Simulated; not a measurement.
# Bi2O9SrTa2, r2SCAN: a self-consistent calculation at fixed positions

Program: an electronic-structure code (development build), plane waves with its own PAW datasets. The cell is strained, with displaced atoms. It was generated, and needn't be a real material.

## Input

Lengths are in Å, energies in eV and positions fractional. Keys for the starting density, mixing and convergence are left out.

```yaml
crystal:
  lattice:
    - [-1.90685571, 1.9807813, 12.43108554]
    - [1.9603737, -1.90733712, 12.42797321]
    - [1.90878514, 1.90926656, -12.41961408]
  atoms:
    - { symbol: Bi, position: [0.19449151, 0.20150751, 0.00105243] }
    - { symbol: Bi, position: [0.79874071, 0.82375135, 0.0206347] }
    - { symbol: O, position: [0.51236633, 0.51095246, 0.02431719] }
    - { symbol: O, position: [0.34695595, 0.36227662, 0.01546062] }
    - { symbol: O, position: [0.64777382, 0.68098127, 0.02040677] }
    - { symbol: Sr, position: [0.01031061, 0.99833427, 0.01241741] }
    - { symbol: O, position: [0.72599484, 0.22977104, 0.4564864] }
    - { symbol: O, position: [0.2426746, 0.75862525, 0.49606635] }
    - { symbol: O, position: [0.59363132, 0.05524885, 0.49429392] }
    - { symbol: O, position: [0.06179724, 0.57140302, 0.48681564] }
    - { symbol: O, position: [0.39411054, 0.89157753, 0.43805633] }
    - { symbol: O, position: [0.94665993, 0.41729599, 0.52147366] }
    - { symbol: Ta, position: [0.43825394, 0.39682757, 0.0058313] }
    - { symbol: Ta, position: [0.61071493, 0.57879483, 0.0126635] }
kpoints:
  mp_grid: { grid: [5, 5, 7], shift: [0.0, 0.0, 0.0] }
magnetization:
  spin_polarized: false
scf:
  occupations: { method: fermi_dirac }
  lower_state_search: "off"
hamiltonian:
  pseudopotentials: { kind: paw }
  xc: r2scan
basis:
  ecutwfc: 500
```

## Result

- Free energy: -53392.9355 eV per cell, -3813.7811 eV per atom (its zero depends on the PAW datasets)
- Energy extrapolated to zero smearing: -53392.9347 eV per cell
- Valence electrons: 120
- k-points at the start of the run: 88
- Spin: not polarised

Electrons near each atom are the smooth valence density's integral over a sphere (radii in Å: Bi 1.40, O 0.95, Sr 1.40, Ta 1.40). The spheres may overlap, only waves up to 11 Å⁻¹ are summed, and the values aren't ionic charges.

| Atom | Electrons |
|---|---|
| Bi 1 | 12.48 |
| Bi 2 | 12.55 |
| O 3 | 5.77 |
| O 4 | 5.90 |
| O 5 | 5.98 |
| Sr 6 | 8.06 |
| O 7 | 5.70 |
| O 8 | 5.68 |
| O 9 | 5.87 |
| O 10 | 5.87 |
| O 11 | 5.88 |
| O 12 | 5.88 |
| Ta 13 | 12.68 |
| Ta 14 | 12.86 |

Long-wave Fourier components of the smooth valence density, as the integral over the cell of the density times exp(-iG·r), in electrons:

| h k l | d, Å | Re | Im |
|---|---|---|---|
| 1 1 -1 | 12.429 | 1.76 | 0.25 |
| 2 2 -2 | 6.215 | 3.11 | 0.60 |
| 3 3 -3 | 4.143 | -19.2 | 1.16 |
| 1 0 0 | 3.847 | -12.0 | 1.57 |
| 0 1 -1 | 3.840 | -13.4 | -0.79 |
| 0 1 0 | 3.826 | -10.5 | 0.77 |
| 1 0 -1 | 3.821 | -15.0 | -0.91 |
| 2 1 -1 | 3.529 | -0.49 | -0.32 |
| 1 2 -2 | 3.513 | -6.25 | 0.21 |
| 1 2 -1 | 3.512 | -5.41 | 0.26 |
| 2 1 -2 | 3.500 | -3.02 | -0.86 |
| 4 4 -4 | 3.107 | -12.6 | -0.94 |
| 3 2 -2 | 3.072 | 28.0 | -1.54 |
| 2 3 -2 | 3.060 | 27.6 | -0.07 |

This state isn't known to be the ground state.
